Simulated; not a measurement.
# Mn2Ti2O6, PBE +U: a self-consistent calculation at fixed positions

Program: an electronic-structure code (development build), plane waves with its own PAW datasets. The cell matches entry 9007673 of the Crystallography Open Database, at 0.964 times its volume per atom.

## Input

Lengths are in Å, energies in eV and positions fractional. Keys for the starting density, mixing and convergence are left out.

```yaml
crystal:
  lattice:
    - [2.53833344, 1.465506, 4.7032518]
    - [-2.53833344, 1.465506, 4.7032518]
    - [0.0, -2.93101199, 4.7032518]
  atoms:
    - { symbol: Mn, position: [0.36002, 0.36002, 0.36002], spin: 4.5 }
    - { symbol: Mn, position: [0.63998, 0.63998, 0.63998], spin: -4.5 }
    - { symbol: Ti, position: [0.14758, 0.14758, 0.14758], spin: 1.0 }
    - { symbol: Ti, position: [0.85242, 0.85242, 0.85242], spin: -1.0 }
    - { symbol: O, position: [0.56283, 0.95603, 0.21293] }
    - { symbol: O, position: [0.21293, 0.56283, 0.95603] }
    - { symbol: O, position: [0.95603, 0.21293, 0.56283] }
    - { symbol: O, position: [0.43717, 0.04397, 0.78707] }
    - { symbol: O, position: [0.78707, 0.43717, 0.04397] }
    - { symbol: O, position: [0.04397, 0.78707, 0.43717] }
kpoints:
  mp_grid: { grid: [4, 4, 4], shift: [0.0, 0.0, 0.0] }
magnetization:
  spin_polarized: true
scf:
  occupations: { method: fermi_dirac }
hamiltonian:
  pseudopotentials: { kind: paw }
  xc: pbe
  hubbard:
    projectors: all-electron-ortho-atomic
    sites:
      - { species: Mn, l: d, u: 3.68, j: 0.51 }
      - { species: Ti, l: d, u: 4.03, j: 0.66 }
basis:
  ecutwfc: 420
```

## Result

- Free energy: -16203.5000 eV per cell, -1620.3500 eV per atom (its zero depends on the PAW datasets)
- Energy extrapolated to zero smearing: -16203.5000 eV per cell
- Valence electrons: 90
- k-points at the start of the run: 14
- Spin: collinear
- Total spin moment of the cell: about 0.0 μB

Electrons near each atom are the smooth valence density's integral over a sphere (radii in Å: Mn 1.40, Ti 1.40, O 0.95). The spheres may overlap, only waves up to 11 Å⁻¹ are summed, and the values aren't ionic charges. The spin moments are the program's own, from other spheres that don't overlap.

| Atom | Electrons | Spin moment, μB |
|---|---|---|
| Mn 1 | 14.27 | 4.08 |
| Mn 2 | 14.27 | -4.08 |
| Ti 3 | 12.21 | -0.01 |
| Ti 4 | 12.21 | 0.01 |
| O 5 | 5.80 | 0.00 |
| O 6 | 5.80 | 0.00 |
| O 7 | 5.80 | 0.00 |
| O 8 | 5.80 | 0.00 |
| O 9 | 5.80 | 0.00 |
| O 10 | 5.80 | 0.00 |

Long-wave Fourier components of the smooth valence density, as its integral over the cell times exp(-iG·r), in electrons:

| h k l | d, Å | Re | Im |
|---|---|---|---|
| 1 1 1 | 4.703 | 0.81 | 0.00 |
| 0 0 1 | 4.197 | -1.93 | 0.00 |
| 0 1 0 | 4.197 | -1.93 | 0.00 |
| 1 0 0 | 4.197 | -1.93 | 0.00 |
| 1 1 0 | 3.731 | -12.4 | 0.00 |
| 0 1 1 | 3.731 | -12.4 | 0.00 |
| 1 0 1 | 3.731 | -12.4 | 0.00 |
| 1 1 2 | 2.751 | -27.0 | 0.00 |
| 1 2 1 | 2.751 | -27.0 | 0.00 |
| 2 1 1 | 2.751 | -27.0 | 0.00 |
| 0 1 -1 | 2.538 | 19.6 | 0.00 |
| 1 0 -1 | 2.538 | 19.6 | 0.00 |
| 1 -1 0 | 2.538 | 19.6 | 0.00 |
| 2 2 1 | 2.375 | 3.15 | 0.00 |

This state isn't known to be the ground state.
